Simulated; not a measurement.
# Se4I4As4, r2SCAN: a self-consistent calculation at fixed positions

Program: an electronic-structure code (development build), plane waves with its own PAW datasets. The cell matches entry 1530126 of the Crystallography Open Database, at 0.992 times its volume per atom.

## Input

Lengths are in Å, energies in eV and positions fractional. Keys for the starting density, mixing and convergence are left out.

```yaml
crystal:
  lattice:
    - [8.816146, 0.0, 0.0]
    - [0.0, 4.178169, 0.0]
    - [-0.658034, 0.0, 9.727494]
  atoms:
    - { symbol: Se, position: [0.097, 0.0389, 0.1814] }
    - { symbol: Se, position: [0.403, 0.5389, 0.3186] }
    - { symbol: Se, position: [0.903, 0.9611, 0.8186] }
    - { symbol: Se, position: [0.597, 0.4611, 0.6814] }
    - { symbol: I, position: [0.2758, 0.4894, 0.9181] }
    - { symbol: I, position: [0.2242, 0.9894, 0.5819] }
    - { symbol: I, position: [0.7242, 0.5106, 0.0819] }
    - { symbol: I, position: [0.7758, 0.0106, 0.4181] }
    - { symbol: As, position: [0.3579, 0.1378, 0.1392] }
    - { symbol: As, position: [0.1421, 0.6378, 0.3608] }
    - { symbol: As, position: [0.6421, 0.8622, 0.8608] }
    - { symbol: As, position: [0.8579, 0.3622, 0.6392] }
kpoints:
  mp_grid: { grid: [2, 4, 2], shift: [0.0, 0.5, 0.5] }
magnetization:
  spin_polarized: false
scf:
  occupations: { method: fermi_dirac }
  lower_state_search: "off"
hamiltonian:
  pseudopotentials: { kind: paw }
  xc: r2scan
basis:
  ecutwfc: 500
```

## Result

- Free energy: -71484.9846 eV per cell, -5957.0821 eV per atom (its zero depends on the PAW datasets)
- Energy extrapolated to zero smearing: -71484.9846 eV per cell
- Valence electrons: 192
- k-points at the start of the run: 4
- Spin: not polarised

Electrons near each atom are the smooth valence density's integral over a sphere (radii in Å: Se 1.40, I 1.40, As 1.40). The spheres may overlap, only waves up to 11 Å⁻¹ are summed, and the values aren't ionic charges.

| Atom | Electrons |
|---|---|
| Se 1 | 15.02 |
| Se 2 | 15.02 |
| Se 3 | 15.02 |
| Se 4 | 15.02 |
| I 5 | 15.08 |
| I 6 | 15.08 |
| I 7 | 15.08 |
| I 8 | 15.08 |
| As 9 | 13.89 |
| As 10 | 13.89 |
| As 11 | 13.89 |
| As 12 | 13.89 |

Long-wave Fourier components of the smooth valence density, as the integral over the cell of the density times exp(-iG·r), in electrons:

| h k l | d, Å | Re | Im |
|---|---|---|---|
| 1 0 -1 | 6.755 | 23.3 | 0.00 |
| 1 0 1 | 6.316 | -43.2 | 0.00 |
| 0 0 2 | 4.864 | -15.9 | 0.00 |
| 2 0 0 | 4.398 | -41.3 | 0.00 |
| 0 1 1 | 3.839 | -2.95 | 0.00 |
| 0 1 -1 | 3.839 | -2.95 | 0.00 |
| 1 1 0 | 3.774 | 28.4 | 0.00 |
| 1 -1 0 | 3.774 | 28.4 | 0.00 |
| 1 1 -1 | 3.553 | -29.0 | 0.00 |
| 1 -1 -1 | 3.553 | 29.0 | 0.00 |
| 1 1 1 | 3.485 | -14.7 | 0.00 |
| 1 -1 1 | 3.485 | 14.7 | 0.00 |
| 2 0 -2 | 3.377 | -26.2 | 0.00 |
| 0 1 2 | 3.169 | -36.2 | 0.00 |

This state isn't known to be the ground state.
